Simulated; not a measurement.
# Au4Zn2Si2S8, PBE: a self-consistent calculation at fixed positions

Program: an electronic-structure code (development build), plane waves with its own PAW datasets. The cell is a known structure type with other elements put in, at an estimated volume. It was generated, and needn't be a real material.

## Input

Lengths are in Å, energies in eV and positions fractional. Keys for the starting density, mixing and convergence are left out.

```yaml
crystal:
  lattice:
    - [7.645599, 0.0, 0.0]
    - [0.0, 6.579261, 0.0]
    - [0.0, 0.0, 6.311263]
  atoms:
    - { symbol: Au, position: [0.24741, 0.17426, 0.33723] }
    - { symbol: Au, position: [0.25259, 0.82574, 0.83723] }
    - { symbol: Au, position: [0.75259, 0.17426, 0.33723] }
    - { symbol: Au, position: [0.74741, 0.82574, 0.83723] }
    - { symbol: Zn, position: [0.0, 0.34747, 0.84124] }
    - { symbol: Zn, position: [0.5, 0.65253, 0.34124] }
    - { symbol: Si, position: [0.0, 0.6743, 0.3451] }
    - { symbol: Si, position: [0.5, 0.3257, 0.8451] }
    - { symbol: S, position: [0.0, 0.3611, 0.4632] }
    - { symbol: S, position: [0.5, 0.6389, 0.9632] }
    - { symbol: S, position: [0.0, 0.6784, 0.9961] }
    - { symbol: S, position: [0.5, 0.3216, 0.4961] }
    - { symbol: S, position: [0.26269, 0.1724, 0.9589] }
    - { symbol: S, position: [0.23731, 0.8276, 0.4589] }
    - { symbol: S, position: [0.73731, 0.1724, 0.9589] }
    - { symbol: S, position: [0.76269, 0.8276, 0.4589] }
kpoints:
  mp_grid: { grid: [3, 3, 3], shift: [0.5, 0.0, 0.0] }
magnetization:
  spin_polarized: false
scf:
  occupations: { method: cold, width: 0.2325 }
  lower_state_search: "off"
hamiltonian:
  pseudopotentials: { kind: paw }
  xc: pbe
basis:
  ecutwfc: 420
```

## Result

- Free energy: -67727.7400 eV per cell, -4232.9838 eV per atom (its zero depends on the PAW datasets)
- Energy extrapolated to zero smearing: -67727.7400 eV per cell
- Valence electrons: 156
- k-points at the start of the run: 8
- Spin: not polarised

Electrons near each atom are the smooth valence density's integral over a sphere (radii in Å: Au 1.40, Zn 1.40, Si 1.40, S 1.32). The spheres may overlap, only waves up to 11 Å⁻¹ are summed, and the values aren't ionic charges.

| Atom | Electrons |
|---|---|
| Au 1 | 18.06 |
| Au 2 | 18.06 |
| Au 3 | 18.06 |
| Au 4 | 18.06 |
| Zn 5 | 11.24 |
| Zn 6 | 11.24 |
| Si 7 | 3.78 |
| Si 8 | 3.78 |
| S 9 | 5.59 |
| S 10 | 5.59 |
| S 11 | 5.59 |
| S 12 | 5.59 |
| S 13 | 5.56 |
| S 14 | 5.56 |
| S 15 | 5.56 |
| S 16 | 5.56 |

Long-wave Fourier components of the smooth valence density, as its integral over the cell times exp(-iG·r), in electrons:

| h k l | d, Å | Re | Im |
|---|---|---|---|
| 0 1 0 | 6.579 | 14.4 | 0.00 |
| 1 1 0 | 4.987 | 0.00 | -11.0 |
| 1 -1 0 | 4.987 | 0.00 | 11.0 |
| 1 0 1 | 4.867 | 6.76 | 10.2 |
| 1 0 -1 | 4.867 | 6.76 | -10.2 |
| 0 1 1 | 4.554 | -27.1 | 16.7 |
| 0 1 -1 | 4.554 | 27.1 | 16.7 |
| 1 1 1 | 3.913 | -4.38 | -7.31 |
| 1 1 -1 | 3.913 | -4.38 | 7.31 |
| 1 -1 1 | 3.913 | -4.38 | -7.31 |
| 1 -1 -1 | 3.913 | -4.38 | 7.31 |
| 2 0 0 | 3.823 | -33.6 | 0.00 |
| 2 1 0 | 3.305 | -46.6 | 0.00 |
| 2 -1 0 | 3.305 | -46.6 | 0.00 |

This state isn't known to be the ground state.
